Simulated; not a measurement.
# In4N, a composed functional: a self-consistent calculation at fixed positions

Program: an electronic-structure code (development build), plane waves with its own PAW datasets. The system is an isolated atom, molecule or cluster in a periodic box.

## Input

Lengths are in Å, energies in eV and positions fractional. Keys for the starting density, mixing and convergence are left out.

```yaml
crystal:
  lattice:
    - [10.733382, 0.0, 0.0]
    - [0.0, 11.224443, 0.0]
    - [0.0, 0.0, 11.086463]
  atoms:
    - { symbol: In, position: [0.630475643, 0.344373871, 0.590153839] }
    - { symbol: In, position: [0.360129256, 0.514132923, 0.552966646] }
    - { symbol: "N", position: [0.558591029, 0.520126993, 0.535907318] }
    - { symbol: In, position: [0.639870744, 0.655626129, 0.651340101] }
    - { symbol: In, position: [0.611245532, 0.553838213, 0.348659899] }
kpoints:
  mp_grid: { grid: [1, 1, 1], shift: [0.0, 0.0, 0.0] }
magnetization:
  spin_polarized: true
scf:
  occupations: { method: gaussian, width: 0.0384 }
hamiltonian:
  pseudopotentials: { kind: paw }
  xc: { exchange: r2scan, correlation: pbe }
basis:
  ecutwfc: 500
```

## Result

- Free energy: -22825.2082 eV per cell, -4565.0416 eV per atom (its zero depends on the PAW datasets)
- Energy extrapolated to zero smearing: -22825.2082 eV per cell
- Valence electrons: 57
- k-points at the start of the run: 1
- Spin: collinear
- Total spin moment of the cell: about 1.0 μB

Electrons near each atom are the smooth valence density's integral over a sphere (radii in Å: In 1.40, N 1.02). The spheres may overlap, only waves up to 11 Å⁻¹ are summed, and the values aren't ionic charges. The spin moments are the program's own, from other spheres that don't overlap.

| Atom | Electrons | Spin moment, μB |
|---|---|---|
| In 1 | 11.35 | 0.01 |
| In 2 | 11.39 | 0.01 |
| N 3 | 4.88 | -0.04 |
| In 4 | 11.36 | 0.01 |
| In 5 | 11.35 | 0.01 |

Long-wave Fourier components of the smooth valence density, as its integral over the cell times exp(-iG·r), in electrons:

| h k l | d, Å | Re | Im |
|---|---|---|---|
| 0 1 0 | 11.224 | -42.6 | 5.82 |
| 0 0 1 | 11.086 | -41.2 | 11.8 |
| 1 0 0 | 10.733 | -38.0 | 18.7 |
| 0 1 1 | 7.888 | 31.6 | -5.89 |
| 0 1 -1 | 7.888 | 31.4 | 3.47 |
| 1 1 0 | 7.757 | 26.5 | -13.3 |
| 1 -1 0 | 7.757 | 31.4 | -5.83 |
| 1 0 1 | 7.712 | 24.4 | -16.4 |
| 1 0 -1 | 7.712 | 30.9 | -3.41 |
| 1 1 1 | 6.356 | -24.6 | 6.94 |
| 1 1 -1 | 6.356 | -19.9 | 2.65 |
| 1 -1 1 | 6.356 | -21.9 | 5.35 |
| 1 -1 -1 | 6.356 | -19.7 | 0.93 |
| 0 2 0 | 5.612 | 15.3 | -9.93 |

This state isn't known to be the ground state.
